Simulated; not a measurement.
# Mg2Dy4Si4, a composed functional: a self-consistent calculation at fixed positions

Program: an electronic-structure code (development build), plane waves with its own PAW datasets. The cell is a slab in vacuum. It was generated, and needn't be a real material.

## Input

Lengths are in Å, energies in eV and positions fractional. Keys for the starting density, mixing and convergence are left out.

```yaml
crystal:
  lattice:
    - [8.487718, 0.0, 0.0]
    - [1.968467, 7.959135, 0.0]
    - [0.0, 0.0, 19.98831295]
  atoms:
    - { symbol: Mg, position: [0.838216, 0.890882, 0.52630063] }
    - { symbol: Mg, position: [0.332835, 0.364438, 0.52051927] }
    - { symbol: Dy, position: [0.191295, 0.692094, 0.4252485] }
    - { symbol: Dy, position: [0.166228, 0.025766, 0.5219775] }
    - { symbol: Dy, position: [0.755222, 0.265197, 0.47874254] }
    - { symbol: Dy, position: [0.541565, 0.679414, 0.53269097] }
    - { symbol: Si, position: [0.163115, 0.697049, 0.57475151] }
    - { symbol: Si, position: [0.078919, 0.325152, 0.44356156] }
    - { symbol: Si, position: [0.514051, 0.033591, 0.48382709] }
    - { symbol: Si, position: [0.849132, 0.576445, 0.45105011] }
kpoints:
  mp_grid: { grid: [3, 3, 1], shift: [0.0, 0.5, 0.0] }
magnetization:
  spin_polarized: false
scf:
  occupations: { method: fermi_dirac, width: 0.0209 }
  lower_state_search: "off"
hamiltonian:
  pseudopotentials: { kind: paw }
  xc: { exchange: { slater: 0.65, rpw86: 0.35 }, correlation: pbesol }
efield:
  axis: 3
  dipole_correction: true
basis:
  ecutwfc: 420
```

## Result

- Free energy: -48059.5630 eV per cell, -4805.9563 eV per atom (its zero depends on the PAW datasets)
- Energy extrapolated to zero smearing: -48059.3542 eV per cell
- Valence electrons: 116
- k-points at the start of the run: 5
- Spin: not polarised

Electrons near each atom are the smooth valence density's integral over a sphere (radii in Å: Mg 1.40, Dy 1.40, Si 1.40). The spheres may overlap, only waves up to 11 Å⁻¹ are summed, and the values aren't ionic charges.

| Atom | Electrons |
|---|---|
| Mg 1 | 8.87 |
| Mg 2 | 8.87 |
| Dy 3 | 17.85 |
| Dy 4 | 17.92 |
| Dy 5 | 17.86 |
| Dy 6 | 17.84 |
| Si 7 | 2.93 |
| Si 8 | 3.09 |
| Si 9 | 2.96 |
| Si 10 | 3.04 |

Long-wave Fourier components of the smooth valence density, as its integral over the cell times exp(-iG·r), in electrons:

| h k l | d, Å | Re | Im |
|---|---|---|---|
| 0 0 1 | 19.988 | -110 | -3.08 |
| 0 0 2 | 9.994 | 94.8 | 4.36 |
| 1 0 0 | 8.239 | 2.38 | -11.6 |
| 0 1 0 | 7.959 | 0.80 | 12.4 |
| 1 0 1 | 7.618 | -3.92 | 3.93 |
| 1 0 -1 | 7.618 | 1.15 | 15.1 |
| 0 1 1 | 7.394 | -1.75 | -5.06 |
| 0 1 -1 | 7.394 | -1.84 | -15.0 |
| 0 0 3 | 6.663 | -73.8 | -2.64 |
| 1 1 0 | 6.566 | 29.4 | -6.63 |
| 1 0 2 | 6.357 | 2.73 | 6.06 |
| 1 0 -2 | 6.357 | -5.05 | -14.0 |
| 1 1 1 | 6.238 | -21.8 | 3.41 |
| 1 1 -1 | 6.238 | -33.7 | 11.7 |

This state isn't known to be the ground state.
